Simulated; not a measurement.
# PV2, PBE +U: a self-consistent calculation at fixed positions

Program: an electronic-structure code (development build), plane waves with its own PAW datasets. The cell is a known structure type with other elements put in, at an estimated volume. It was generated, and needn't be a real material.

## Input

Lengths are in Å, energies in eV and positions fractional. Keys for the starting density, mixing and convergence are left out.

```yaml
crystal:
  lattice:
    - [0.0, 2.75192724, 2.75192724]
    - [2.75192724, 0.0, 2.75192724]
    - [2.75192724, 2.75192724, 0.0]
  atoms:
    - { symbol: P, position: [0.0, 0.0, 0.0] }
    - { symbol: V, position: [0.25, 0.25, 0.25], spin: 2, spin_axis: [0.70711, 0.70711, 0.0] }
    - { symbol: V, position: [0.75, 0.75, 0.75], spin: -2, spin_axis: [0.70711, 0.70711, 0.0] }
kpoints:
  mp_grid: { grid: [6, 6, 6], shift: [0.0, 0.0, 0.0] }
magnetization:
  noncollinear: true
  spin_orbit: false
scf:
  occupations: { method: fermi_dirac }
hamiltonian:
  pseudopotentials: { kind: paw }
  xc: pbe
  hubbard:
    projectors: all-electron-ortho-atomic
    sites: [{ species: V, l: d, u_eff: 4.91 }]
basis:
  ecutwfc: 420
```

## Result

- Free energy: -6573.0485 eV per cell, -2191.0162 eV per atom (its zero depends on the PAW datasets)
- Energy extrapolated to zero smearing: -6573.0261 eV per cell
- Valence electrons: 31
- k-points at the start of the run: 75
- Spin: spinor wavefunctions
- Total spin moment of the cell: about (0.0, 0.0, 0.0) μB

Electrons near each atom are the smooth valence density's integral over a sphere (radii in Å: P 1.39, V 1.40). The spheres may overlap, only waves up to 11 Å⁻¹ are summed, and the values aren't ionic charges. The spin moments are the program's own, under a smooth weight round each atom that overlaps its neighbours', so an atom can show some of a neighbour's spin and they needn't add up to the total.

| Atom | Electrons | Spin moment (x, y, z), μB |
|---|---|---|
| P 1 | 5.43 | 0.00, 0.00, 0.00 |
| V 2 | 12.61 | 1.63, 1.63, 0.00 |
| V 3 | 12.61 | -1.63, -1.63, 0.00 |

Eigenvalues of the Hubbard occupation matrices (spin and orbital together):

- V 2 3d: 0.08 0.10 0.11 0.11 0.14 0.18 0.72 0.79 0.89 0.90
- V 3 3d: 0.08 0.10 0.11 0.11 0.14 0.18 0.72 0.79 0.89 0.90

Long-wave Fourier components of the smooth valence density, as its integral over the cell times exp(-iG·r), in electrons:

| h k l | d, Å | Re | Im |
|---|---|---|---|
| 1 1 1 | 3.178 | 2.11 | 0.00 |
| 0 0 1 | 3.178 | 2.11 | 0.00 |
| 0 1 0 | 3.178 | 2.05 | 0.00 |
| 1 0 0 | 3.178 | 2.05 | 0.00 |
| 0 1 1 | 2.752 | -14.2 | 0.00 |
| 1 0 1 | 2.752 | -14.2 | 0.00 |
| 1 1 0 | 2.752 | -14.3 | 0.00 |
| 0 1 -1 | 1.946 | 11.4 | 0.00 |
| 1 0 -1 | 1.946 | 11.4 | 0.00 |
| 1 1 2 | 1.946 | 11.2 | 0.00 |
| 1 2 1 | 1.946 | 11.4 | 0.00 |
| 1 -1 0 | 1.946 | 11.6 | 0.00 |
| 2 1 1 | 1.946 | 11.4 | 0.00 |
| 0 2 1 | 1.659 | -0.19 | 0.00 |

A later search on this cell and these settings reached a lower state, so the state above isn't the ground state.
